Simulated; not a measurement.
# Li2Cu2O4, PBE: a self-consistent calculation at fixed positions

Program: an electronic-structure code (development build), plane waves with its own PAW datasets. The cell is a known structure type with other elements put in, at an estimated volume. It was generated, and needn't be a real material.

## Input

Lengths are in Å, energies in eV and positions fractional. Keys for the starting density, mixing and convergence are left out.

```yaml
crystal:
  lattice:
    - [1.45115647, 2.51347515, 0.0]
    - [-1.45115647, 2.51347515, 0.0]
    - [0.0, -3.35129885, 9.65829864]
  atoms:
    - { symbol: Li, position: [0.0, 0.0, 0.0] }
    - { symbol: Li, position: [0.0, 0.0, 0.5] }
    - { symbol: Cu, position: [0.5, 0.5, 0.25], spin: 1, spin_axis: [-0.24207, -0.90422, 0.35183] }
    - { symbol: Cu, position: [0.5, 0.5, 0.75], spin: 1, spin_axis: [-0.95726, 0.27715, -0.08272] }
    - { symbol: O, position: [0.2397, 0.2397, 0.35955] }
    - { symbol: O, position: [0.2397, 0.2397, 0.85955] }
    - { symbol: O, position: [0.7603, 0.7603, 0.14045] }
    - { symbol: O, position: [0.7603, 0.7603, 0.64045] }
kpoints:
  mp_grid: { grid: [7, 7, 2], shift: [0.0, 0.0, 0.5] }
magnetization:
  noncollinear: true
  spin_orbit: false
scf:
  occupations: { method: fermi_dirac }
hamiltonian:
  pseudopotentials: { kind: paw }
  xc: pbe
basis:
  ecutwfc: 420
```

## Result

- Free energy: -15927.6767 eV per cell, -1990.9596 eV per atom (its zero depends on the PAW datasets)
- Energy extrapolated to zero smearing: -15927.6535 eV per cell
- Valence electrons: 68
- k-points at the start of the run: 28
- Spin: spinor wavefunctions
- Total spin moment of the cell: about (0.0, 0.0, 0.0) μB

Electrons near each atom are the smooth valence density's integral over a sphere (radii in Å: Li 1.40, Cu 1.40, O 0.95). The spheres may overlap, only waves up to 11 Å⁻¹ are summed, and the values aren't ionic charges. The spin moments are the program's own, under a smooth weight round each atom that overlaps its neighbours', so an atom can show some of a neighbour's spin and they needn't add up to the total.

| Atom | Electrons | Spin moment (x, y, z), μB |
|---|---|---|
| Li 1 | 3.17 | 0.00, 0.00, 0.00 |
| Li 2 | 3.17 | 0.00, 0.00, 0.00 |
| Cu 3 | 19.38 | 0.48, -0.80, 0.29 |
| Cu 4 | 19.38 | -0.48, 0.80, -0.29 |
| O 5 | 5.64 | 0.26, -0.43, 0.16 |
| O 6 | 5.64 | -0.26, 0.43, -0.16 |
| O 7 | 5.64 | 0.26, -0.43, 0.16 |
| O 8 | 5.64 | -0.26, 0.43, -0.16 |

Long-wave Fourier components of the smooth valence density, as its integral over the cell times exp(-iG·r), in electrons:

| h k l | d, Å | Re | Im |
|---|---|---|---|
| 0 0 2 | 4.829 | -33.0 | 0.00 |
| 0 1 0 | 2.477 | -21.8 | 0.00 |
| 1 0 0 | 2.477 | -21.8 | 0.00 |
| 1 1 -2 | 2.477 | -21.8 | 0.00 |
| 0 0 4 | 2.415 | 15.1 | 0.00 |
| 0 1 -2 | 2.375 | 14.1 | 0.00 |
| 1 0 -2 | 2.375 | 14.1 | 0.00 |
| 1 1 0 | 2.375 | 14.1 | 0.00 |
| 1 1 -4 | 2.065 | 38.4 | 0.00 |
| 0 1 2 | 2.065 | 38.4 | 0.00 |
| 1 0 2 | 2.065 | 38.4 | 0.00 |
| 0 1 -4 | 1.899 | -15.3 | 0.00 |
| 1 0 -4 | 1.899 | -15.3 | 0.00 |
| 1 1 2 | 1.899 | -15.3 | 0.00 |

This state isn't known to be the ground state.
